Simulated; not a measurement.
# F3Mo, PBE: a self-consistent calculation at fixed positions

Program: an electronic-structure code (development build), plane waves with its own PAW datasets. The cell is strained, with displaced atoms. It was generated, and needn't be a real material.

## Input

Lengths are in Å, energies in eV and positions fractional. Keys for the starting density, mixing and convergence are left out.

```yaml
crystal:
  lattice:
    - [3.968746, 0.024216, 0.025101]
    - [0.024216, 3.958094, 0.006018]
    - [0.025101, 0.006018, 3.98963]
  atoms:
    - { symbol: F, position: [0.495812, 0.008252, 0.992872] }
    - { symbol: F, position: [0.014973, 0.481713, 0.002957] }
    - { symbol: F, position: [0.989588, 0.989906, 0.516944] }
    - { symbol: Mo, position: [0.007151, 0.006099, 0.003737] }
kpoints:
  mp_grid: { grid: [5, 5, 5], shift: [0.5, 0.5, 0.5] }
magnetization:
  spin_polarized: false
scf:
  occupations: { method: fermi_dirac }
  lower_state_search: "off"
hamiltonian:
  pseudopotentials: { kind: paw }
  xc: pbe
basis:
  ecutwfc: 420
```

## Result

- Free energy: -7380.6679 eV per cell, -1845.1670 eV per atom (its zero depends on the PAW datasets)
- Energy extrapolated to zero smearing: -7380.6129 eV per cell
- Valence electrons: 35
- k-points at the start of the run: 63
- Spin: not polarised

Electrons near each atom are the smooth valence density's integral over a sphere (radii in Å: F 0.96, Mo 1.40). The spheres may overlap, only waves up to 11 Å⁻¹ are summed, and the values aren't ionic charges.

| Atom | Electrons |
|---|---|
| F 1 | 6.78 |
| F 2 | 6.79 |
| F 3 | 6.77 |
| Mo 4 | 13.23 |

Long-wave Fourier components of the smooth valence density, as the integral over the cell of the density times exp(-iG·r), in electrons:

| h k l | d, Å | Re | Im |
|---|---|---|---|
| 0 0 1 | 3.989 | 15.7 | 0.59 |
| 1 0 0 | 3.968 | 15.6 | -0.76 |
| 0 1 0 | 3.958 | 15.6 | -0.99 |
| 1 0 1 | 2.831 | 1.91 | -1.25 |
| 1 1 0 | 2.820 | 1.86 | 0.09 |
| 0 1 1 | 2.814 | 1.93 | -0.77 |
| 0 1 -1 | 2.806 | 1.99 | -2.21 |
| 1 0 -1 | 2.796 | 1.94 | -1.36 |
| 1 -1 0 | 2.785 | 1.99 | 0.64 |
| 1 1 1 | 2.315 | -8.08 | -0.81 |
| 1 -1 1 | 2.291 | -7.84 | 0.79 |
| 1 1 -1 | 2.291 | -7.89 | -1.27 |
| 1 -1 -1 | 2.277 | -7.89 | 0.31 |
| 0 0 2 | 1.995 | 16.2 | -0.85 |

This state isn't known to be the ground state.
